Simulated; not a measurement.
# Ge2ZnNa6, PBE: a self-consistent calculation at fixed positions

Program: an electronic-structure code (development build), plane waves with its own PAW datasets. The cell is a known structure type with other elements put in, then strained and with its atoms displaced. It was generated, and needn't be a real material.

## Input

Lengths are in Å, energies in eV and positions fractional. Keys for the starting density, mixing and convergence are left out.

```yaml
crystal:
  lattice:
    - [0.003711, 5.390865, 0.003984]
    - [5.000935, -2.692017, 0.012269]
    - [1.272434, -0.005827, -9.077566]
  atoms:
    - { symbol: Ge, position: [0.142657, 0.281149, 0.755182] }
    - { symbol: Ge, position: [0.853426, 0.708286, 0.252576] }
    - { symbol: Zn, position: [0.001277, 0.959818, 0.007416] }
    - { symbol: Na, position: [0.485566, 0.955281, 0.737305] }
    - { symbol: Na, position: [0.555841, 0.045156, 0.279415] }
    - { symbol: Na, position: [0.299501, 0.60068, 0.083773] }
    - { symbol: Na, position: [0.717577, 0.428808, 0.926418] }
    - { symbol: Na, position: [0.162382, 0.334325, 0.422692] }
    - { symbol: Na, position: [0.825874, 0.643863, 0.59668] }
kpoints:
  mp_grid: { grid: [4, 4, 2], shift: [0.0, 0.0, 0.5] }
magnetization:
  spin_polarized: false
scf:
  occupations: { method: gaussian, width: 0.2117 }
  lower_state_search: "off"
hamiltonian:
  pseudopotentials: { kind: paw }
  xc: pbe
basis:
  ecutwfc: 420
```

## Result

- Free energy: -20828.1732 eV per cell, -2314.2415 eV per atom (its zero depends on the PAW datasets)
- Energy extrapolated to zero smearing: -20828.1543 eV per cell
- Valence electrons: 94
- k-points at the start of the run: 16
- Spin: not polarised

Electrons near each atom are the smooth valence density's integral over a sphere (radii in Å: Ge 1.40, Zn 1.40, Na 1.40). The spheres may overlap, only waves up to 11 Å⁻¹ are summed, and the values aren't ionic charges.

| Atom | Electrons |
|---|---|
| Ge 1 | 12.70 |
| Ge 2 | 12.76 |
| Zn 3 | 11.15 |
| Na 4 | 8.27 |
| Na 5 | 8.25 |
| Na 6 | 8.28 |
| Na 7 | 8.27 |
| Na 8 | 8.23 |
| Na 9 | 8.23 |

Long-wave Fourier components of the smooth valence density, as its integral over the cell times exp(-iG·r), in electrons:

| h k l | d, Å | Re | Im |
|---|---|---|---|
| 0 0 1 | 9.081 | 9.90 | -0.01 |
| 0 1 0 | 4.956 | -2.60 | 3.01 |
| 1 0 0 | 4.739 | 13.7 | 2.54 |
| 1 -1 0 | 4.733 | 12.2 | -1.38 |
| 0 1 1 | 4.623 | 19.9 | 3.61 |
| 0 0 2 | 4.541 | -13.0 | 0.37 |
| 1 -1 -1 | 4.316 | 7.50 | -3.37 |
| 1 0 1 | 4.316 | 10.0 | -0.52 |
| 0 1 -1 | 4.121 | -12.1 | 4.36 |
| 1 0 -1 | 4.096 | -5.41 | -0.19 |
| 1 -1 1 | 4.088 | -2.83 | -2.43 |
| 0 1 2 | 3.601 | 8.26 | 2.39 |
| 1 -1 -2 | 3.391 | 9.97 | -2.25 |
| 1 0 2 | 3.388 | 9.28 | -2.96 |

This state isn't known to be the ground state.
